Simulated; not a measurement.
# Pb4Te4Pd6, r2SCAN: a self-consistent calculation at fixed positions

Program: an electronic-structure code (development build), plane waves with its own PAW datasets. The cell is disordered. It was generated, and needn't be a real material.

## Input

Lengths are in Å, energies in eV and positions fractional. Keys for the starting density, mixing and convergence are left out.

```yaml
crystal:
  lattice:
    - [6.458804, 2.037359, 0.762718]
    - [0.862556, 7.479779, -1.210963]
    - [-0.3793, 1.425792, 6.731045]
  atoms:
    - { symbol: Pb, position: [0.166902, 0.76232, 0.048195] }
    - { symbol: Pb, position: [0.597079, 0.713187, 0.14668] }
    - { symbol: Pb, position: [0.764708, 0.421117, 0.438668] }
    - { symbol: Pb, position: [0.336701, 0.102372, 0.03937] }
    - { symbol: Te, position: [0.249075, 0.813715, 0.630805] }
    - { symbol: Te, position: [0.878836, 0.26995, 0.034506] }
    - { symbol: Te, position: [0.761101, 0.007962, 0.826862] }
    - { symbol: Te, position: [0.429493, 0.377784, 0.248448] }
    - { symbol: Pd, position: [0.029601, 0.637057, 0.426095] }
    - { symbol: Pd, position: [0.94694, 0.585125, 0.835946] }
    - { symbol: Pd, position: [0.542237, 0.007754, 0.429248] }
    - { symbol: Pd, position: [0.543013, 0.504024, 0.824403] }
    - { symbol: Pd, position: [0.1523, 0.212158, 0.669973] }
    - { symbol: Pd, position: [0.958383, 0.025127, 0.365094] }
kpoints:
  mp_grid: { grid: [3, 3, 3], shift: [0.0, 0.0, 0.0] }
magnetization:
  spin_polarized: false
scf:
  occupations: { method: gaussian, width: 0.0125 }
  lower_state_search: "off"
hamiltonian:
  pseudopotentials: { kind: paw }
  xc: r2scan
basis:
  ecutwfc: 500
```

## Result

- Free energy: -117574.6083 eV per cell, -8398.1863 eV per atom (its zero depends on the PAW datasets)
- Energy extrapolated to zero smearing: -117574.6079 eV per cell
- Valence electrons: 228
- k-points at the start of the run: 14
- Spin: not polarised

Electrons near each atom are the smooth valence density's integral over a sphere (radii in Å: Pb 1.40, Te 1.40, Pd 1.40). The spheres may overlap, only waves up to 11 Å⁻¹ are summed, and the values aren't ionic charges.

| Atom | Electrons |
|---|---|
| Pb 1 | 12.12 |
| Pb 2 | 12.13 |
| Pb 3 | 12.11 |
| Pb 4 | 12.14 |
| Te 5 | 14.08 |
| Te 6 | 14.19 |
| Te 7 | 14.06 |
| Te 8 | 14.15 |
| Pd 9 | 17.19 |
| Pd 10 | 17.18 |
| Pd 11 | 17.11 |
| Pd 12 | 17.22 |
| Pd 13 | 17.15 |
| Pd 14 | 17.23 |

Long-wave Fourier components of the smooth valence density, as its integral over the cell times exp(-iG·r), in electrons:

| h k l | d, Å | Re | Im |
|---|---|---|---|
| 0 1 0 | 7.046 | 0.14 | 1.26 |
| 0 0 1 | 6.842 | -2.31 | 1.39 |
| 1 0 0 | 6.257 | 14.7 | 3.60 |
| 1 1 0 | 5.933 | 8.77 | -3.70 |
| 0 1 -1 | 4.919 | -10.2 | 4.93 |
| 0 1 1 | 4.898 | -15.4 | -9.84 |
| 1 0 1 | 4.898 | -5.69 | 18.1 |
| 1 1 1 | 4.728 | 18.2 | -14.1 |
| 1 0 -1 | 4.380 | -14.6 | -5.72 |
| 1 1 -1 | 4.271 | -4.24 | -3.52 |
| 1 -1 0 | 3.986 | -7.66 | -14.8 |
| 1 2 0 | 3.738 | -24.0 | 10.9 |
| 1 -1 1 | 3.560 | 8.21 | 3.02 |
| 0 2 0 | 3.523 | 15.3 | -20.2 |

This state isn't known to be the ground state.
